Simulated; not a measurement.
# La4Ag4, r2SCAN: a self-consistent calculation at fixed positions

Program: an electronic-structure code (development build), plane waves with its own PAW datasets. The cell is strained, with displaced atoms. It was generated, and needn't be a real material.

## Input

Lengths are in Å, energies in eV and positions fractional. Keys for the starting density, mixing and convergence are left out.

```yaml
crystal:
  lattice:
    - [7.752249, 0.163599, -0.324693]
    - [0.163599, 7.355362, -0.092977]
    - [-0.162347, -0.046489, 3.681717]
  atoms:
    - { symbol: La, position: [0.259629, 0.246424, 0.52015] }
    - { symbol: La, position: [0.271665, 0.758783, 0.443024] }
    - { symbol: La, position: [0.754989, 0.22565, 0.455696] }
    - { symbol: La, position: [0.764257, 0.718611, 0.449836] }
    - { symbol: Ag, position: [0.998235, 0.990124, 0.983881] }
    - { symbol: Ag, position: [0.962798, 0.489458, 0.998183] }
    - { symbol: Ag, position: [0.507147, 0.992732, 0.941967] }
    - { symbol: Ag, position: [0.507054, 0.510284, 0.970042] }
kpoints:
  mp_grid: { grid: [3, 3, 5], shift: [0.0, 0.5, 0.0] }
magnetization:
  spin_polarized: false
scf:
  occupations: { method: fermi_dirac }
  lower_state_search: "off"
hamiltonian:
  pseudopotentials: { kind: paw }
  xc: r2scan
basis:
  ecutwfc: 500
```

## Result

- Free energy: -55475.9307 eV per cell, -6934.4913 eV per atom (its zero depends on the PAW datasets)
- Energy extrapolated to zero smearing: -55475.8194 eV per cell
- Valence electrons: 120
- k-points at the start of the run: 23
- Spin: not polarised

Electrons near each atom are the smooth valence density's integral over a sphere (radii in Å: La 1.40, Ag 1.40). The spheres may overlap, only waves up to 11 Å⁻¹ are summed, and the values aren't ionic charges.

| Atom | Electrons |
|---|---|
| La 1 | 8.20 |
| La 2 | 8.22 |
| La 3 | 8.23 |
| La 4 | 8.27 |
| Ag 5 | 18.16 |
| Ag 6 | 18.21 |
| Ag 7 | 18.20 |
| Ag 8 | 18.19 |

Long-wave Fourier components of the smooth valence density, as its integral over the cell times exp(-iG·r), in electrons:

| h k l | d, Å | Re | Im |
|---|---|---|---|
| 1 0 0 | 7.725 | -1.14 | 5.98 |
| 0 1 0 | 7.349 | 0.33 | 1.80 |
| 1 1 0 | 5.439 | 0.46 | -6.62 |
| 1 -1 0 | 5.217 | 0.09 | -2.55 |
| 2 0 0 | 3.863 | 34.9 | 7.97 |
| 0 2 0 | 3.674 | 36.6 | -0.20 |
| 0 0 1 | 3.671 | 35.8 | 5.13 |
| 2 1 0 | 3.479 | 0.58 | -4.20 |
| 1 0 -1 | 3.431 | -0.28 | 10.5 |
| 1 2 0 | 3.373 | 3.10 | 8.69 |
| 2 -1 0 | 3.362 | 2.04 | -7.68 |
| 0 1 -1 | 3.314 | -2.72 | -1.82 |
| 1 -2 0 | 3.266 | -2.94 | 1.24 |
| 0 1 1 | 3.255 | 0.97 | 5.16 |

This state isn't known to be the ground state.
